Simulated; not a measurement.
# KLiNb2Se8Ag4, r2SCAN: a self-consistent calculation at fixed positions

Program: an electronic-structure code (development build), plane waves with its own PAW datasets. The cell is a crystal's, with a point defect. It was generated, and needn't be a real material.

## Input

Lengths are in Å, energies in eV and positions fractional. Keys for the starting density, mixing and convergence are left out.

```yaml
crystal:
  lattice:
    - [-7.414035, -0.057359, 0.042316]
    - [-0.031122, -0.05393, 5.715662]
    - [0.054918, 9.201547, 2.767731]
  atoms:
    - { symbol: K, position: [0.739481, 0.457068, 0.359629] }
    - { symbol: Li, position: [0.251378, 0.791653, 0.639053] }
    - { symbol: Nb, position: [0.740947, 0.01035, 0.770144] }
    - { symbol: Nb, position: [0.262909, 0.780145, 0.225601] }
    - { symbol: Se, position: [0.747138, 0.635143, 0.97836] }
    - { symbol: Se, position: [0.257044, 0.61905, 0.022602] }
    - { symbol: Ag, position: [0.74285, 0.473835, 0.794368] }
    - { symbol: Ag, position: [0.267734, 0.270734, 0.221005] }
    - { symbol: Se, position: [0.01641, 0.238097, 0.796611] }
    - { symbol: Se, position: [0.998061, 0.00972, 0.232184] }
    - { symbol: Se, position: [0.487769, 0.242711, 0.784127] }
    - { symbol: Se, position: [0.503742, 0.036895, 0.230168] }
    - { symbol: Ag, position: [0.999542, 0.919709, 0.007648] }
    - { symbol: Ag, position: [0.498183, 0.909926, 0.002324] }
    - { symbol: Se, position: [0.741689, 0.86677, 0.574102] }
    - { symbol: Se, position: [0.237313, 0.43392, 0.424747] }
kpoints:
  mp_grid: { grid: [3, 4, 2], shift: [0.5, 0.5, 0.0] }
magnetization:
  spin_polarized: false
scf:
  occupations: { method: cold, width: 0.0411 }
  lower_state_search: "off"
hamiltonian:
  pseudopotentials: { kind: paw }
  xc: r2scan
total_charge: 2
basis:
  ecutwfc: 500
```

## Result

- Free energy: -85138.0657 eV per cell, -5321.1291 eV per atom (its zero depends on the PAW datasets)
- Energy extrapolated to zero smearing: -85138.0649 eV per cell
- Valence electrons: 240
- k-points at the start of the run: 12
- Spin: not polarised

Electrons near each atom are the smooth valence density's integral over a sphere (radii in Å: K 1.40, Li 1.40, Nb 1.40, Se 1.40, Ag 1.40). The spheres may overlap, only waves up to 11 Å⁻¹ are summed, and the values aren't ionic charges.

| Atom | Electrons |
|---|---|
| K 1 | 7.78 |
| Li 2 | 2.07 |
| Nb 3 | 11.72 |
| Nb 4 | 11.79 |
| Se 5 | 15.40 |
| Se 6 | 15.36 |
| Ag 7 | 18.59 |
| Ag 8 | 18.67 |
| Se 9 | 15.22 |
| Se 10 | 15.26 |
| Se 11 | 15.35 |
| Se 12 | 15.48 |
| Ag 13 | 18.46 |
| Ag 14 | 18.44 |
| Se 15 | 15.18 |
| Se 16 | 15.16 |

Long-wave Fourier components of the smooth valence density, as its integral over the cell times exp(-iG·r), in electrons:

| h k l | d, Å | Re | Im |
|---|---|---|---|
| 0 0 1 | 9.226 | 54.9 | -6.80 |
| 1 0 0 | 7.413 | -5.40 | 3.25 |
| 1 0 -1 | 5.822 | 59.2 | -2.70 |
| 1 0 1 | 5.736 | -60.5 | -2.63 |
| 0 1 0 | 5.489 | 22.3 | 0.17 |
| 0 1 1 | 5.430 | 26.9 | 6.51 |
| 0 0 2 | 4.613 | -24.3 | 11.4 |
| 1 1 0 | 4.443 | -16.6 | 10.7 |
| 1 1 1 | 4.393 | 20.2 | -15.8 |
| 1 -1 0 | 4.380 | 18.5 | 8.32 |
| 1 -1 -1 | 4.368 | -9.67 | -12.5 |
| 0 1 -1 | 4.227 | 5.83 | 35.8 |
| 0 1 2 | 4.147 | 12.7 | 35.0 |
| 1 0 -2 | 3.944 | 14.6 | -0.60 |

This state isn't known to be the ground state.
